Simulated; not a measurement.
# Ge8Li7Ca, PBE: a self-consistent calculation at fixed positions

Program: an electronic-structure code (development build), plane waves with its own PAW datasets. The cell is a crystal's, with a point defect. It was generated, and needn't be a real material.

## Input

Lengths are in Å, energies in eV and positions fractional. Keys for the starting density, mixing and convergence are left out.

```yaml
crystal:
  lattice:
    - [0.119228, -0.077237, 5.766744]
    - [5.011186, -5.134904, 3.049198]
    - [4.825929, 5.068874, -2.847929]
  atoms:
    - { symbol: Ge, position: [0.540806, 0.152447, 0.034423] }
    - { symbol: Ge, position: [0.180932, 0.450986, 0.153105] }
    - { symbol: Ge, position: [0.134415, 0.355909, 0.432182] }
    - { symbol: Ge, position: [0.022475, 0.048707, 0.337505] }
    - { symbol: Ge, position: [0.459338, 0.826958, 0.991663] }
    - { symbol: Ge, position: [0.770911, 0.58211, 0.844072] }
    - { symbol: Ge, position: [0.796898, 0.644541, 0.519583] }
    - { symbol: Ge, position: [0.980846, 0.971572, 0.659351] }
    - { symbol: Li, position: [0.979652, 0.206557, 0.95647] }
    - { symbol: Li, position: [0.635351, 0.558527, 0.217795] }
    - { symbol: Li, position: [0.669275, 0.300077, 0.506269] }
    - { symbol: Li, position: [0.532734, 0.95766, 0.316223] }
    - { symbol: Ca, position: [0.014369, 0.778288, 0.035821] }
    - { symbol: Li, position: [0.390046, 0.424805, 0.79427] }
    - { symbol: Li, position: [0.250941, 0.690295, 0.458541] }
    - { symbol: Li, position: [0.500084, 0.007951, 0.699351] }
kpoints:
  mp_grid: { grid: [4, 3, 3], shift: [0.0, 0.0, 0.5] }
magnetization:
  spin_polarized: false
scf:
  occupations: { method: methfessel_paxton, width: 0.043 }
  lower_state_search: "off"
hamiltonian:
  pseudopotentials: { kind: paw }
  xc: pbe
basis:
  ecutwfc: 420
```

## Result

- Free energy: -37611.7673 eV per cell, -2350.7355 eV per atom (its zero depends on the PAW datasets)
- Energy extrapolated to zero smearing: -37611.7670 eV per cell
- Valence electrons: 143
- k-points at the start of the run: 19
- Spin: not polarised

Electrons near each atom are the smooth valence density's integral over a sphere (radii in Å: Ge 1.40, Li 1.40, Ca 1.40). The spheres may overlap, only waves up to 11 Å⁻¹ are summed, and the values aren't ionic charges.

| Atom | Electrons |
|---|---|
| Ge 1 | 12.86 |
| Ge 2 | 13.09 |
| Ge 3 | 13.02 |
| Ge 4 | 12.88 |
| Ge 5 | 12.99 |
| Ge 6 | 13.12 |
| Ge 7 | 12.94 |
| Ge 8 | 12.79 |
| Li 9 | 2.69 |
| Li 10 | 3.01 |
| Li 11 | 2.69 |
| Li 12 | 2.78 |
| Ca 13 | 8.85 |
| Li 14 | 2.63 |
| Li 15 | 2.71 |
| Li 16 | 2.67 |

Long-wave Fourier components of the smooth valence density, as its integral over the cell times exp(-iG·r), in electrons:

| h k l | d, Å | Re | Im |
|---|---|---|---|
| 0 1 0 | 7.097 | -0.16 | 8.12 |
| 0 0 1 | 7.009 | 7.02 | -7.62 |
| 1 1 -1 | 5.064 | -13.8 | 4.13 |
| 1 1 0 | 5.062 | -18.6 | -1.33 |
| 0 1 -1 | 5.062 | 17.4 | 5.05 |
| 1 0 0 | 4.953 | 19.4 | 3.38 |
| 0 1 1 | 4.915 | -12.3 | 9.42 |
| 1 0 -1 | 4.885 | -7.51 | 2.19 |
| 1 2 -1 | 3.632 | 3.82 | 0.92 |
| 1 2 0 | 3.604 | 52.8 | 2.20 |
| 0 2 0 | 3.548 | 13.4 | -4.50 |
| 1 1 -2 | 3.543 | -47.1 | 4.99 |
| 1 1 1 | 3.541 | 3.56 | 11.7 |
| 1 0 1 | 3.528 | -47.9 | -7.40 |

This state isn't known to be the ground state.
